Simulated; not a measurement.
# Sr2Pd2Sn6, PBE: a self-consistent calculation at fixed positions

Program: an electronic-structure code (development build), plane waves with its own PAW datasets. The cell is disordered. It was generated, and needn't be a real material.

## Input

Lengths are in Å, energies in eV and positions fractional. Keys for the starting density, mixing and convergence are left out.

```yaml
crystal:
  lattice:
    - [7.744249, -0.457894, -1.752798]
    - [-0.336234, 5.966266, -0.502922]
    - [0.053041, 0.852403, 6.153325]
  atoms:
    - { symbol: Sr, position: [0.606457, 0.233887, 0.305825] }
    - { symbol: Sr, position: [0.159775, 0.153219, 0.994038] }
    - { symbol: Pd, position: [0.822476, 0.875248, 0.129866] }
    - { symbol: Pd, position: [0.461281, 0.345911, 0.735604] }
    - { symbol: Sn, position: [0.091345, 0.581019, 0.332087] }
    - { symbol: Sn, position: [0.236399, 0.673767, 0.817006] }
    - { symbol: Sn, position: [0.440448, 0.714194, 0.267095] }
    - { symbol: Sn, position: [0.824733, 0.444235, 0.939226] }
    - { symbol: Sn, position: [0.889821, 0.788919, 0.6071] }
    - { symbol: Sn, position: [0.562266, 0.872514, 0.716732] }
kpoints:
  mp_grid: { grid: [3, 3, 3], shift: [0.5, 0.5, 0.5] }
magnetization:
  spin_polarized: false
scf:
  occupations: { method: fermi_dirac }
  lower_state_search: "off"
hamiltonian:
  pseudopotentials: { kind: paw }
  xc: pbe
basis:
  ecutwfc: 420
```

## Result

- Free energy: -57180.7663 eV per cell, -5718.0766 eV per atom (its zero depends on the PAW datasets)
- Energy extrapolated to zero smearing: -57180.6595 eV per cell
- Valence electrons: 140
- k-points at the start of the run: 14
- Spin: not polarised

Electrons near each atom are the smooth valence density's integral over a sphere (radii in Å: Sr 1.40, Pd 1.40, Sn 1.40). The spheres may overlap, only waves up to 11 Å⁻¹ are summed, and the values aren't ionic charges.

| Atom | Electrons |
|---|---|
| Sr 1 | 8.05 |
| Sr 2 | 8.04 |
| Pd 3 | 17.15 |
| Pd 4 | 17.11 |
| Sn 5 | 12.23 |
| Sn 6 | 12.30 |
| Sn 7 | 12.28 |
| Sn 8 | 12.23 |
| Sn 9 | 12.25 |
| Sn 10 | 12.22 |

Long-wave Fourier components of the smooth valence density, as its integral over the cell times exp(-iG·r), in electrons:

| h k l | d, Å | Re | Im |
|---|---|---|---|
| 1 0 0 | 7.735 | -7.37 | 9.21 |
| 0 0 1 | 6.060 | 11.7 | 9.48 |
| 0 1 0 | 5.967 | -11.1 | 28.0 |
| 1 0 -1 | 5.360 | 2.24 | 18.2 |
| 1 -1 0 | 4.929 | 1.62 | 1.68 |
| 1 1 0 | 4.544 | -4.14 | 28.4 |
| 1 0 1 | 4.340 | 14.3 | -9.58 |
| 0 1 1 | 4.325 | 8.74 | -12.9 |
| 0 1 -1 | 4.182 | -6.01 | -2.28 |
| 1 -1 -1 | 4.174 | -8.12 | -3.75 |
| 2 0 0 | 3.867 | 7.24 | 12.9 |
| 1 1 -1 | 3.824 | 4.30 | -14.8 |
| 2 0 -1 | 3.632 | -18.6 | 4.44 |
| 1 -1 1 | 3.549 | 16.1 | 6.54 |

This state isn't known to be the ground state.
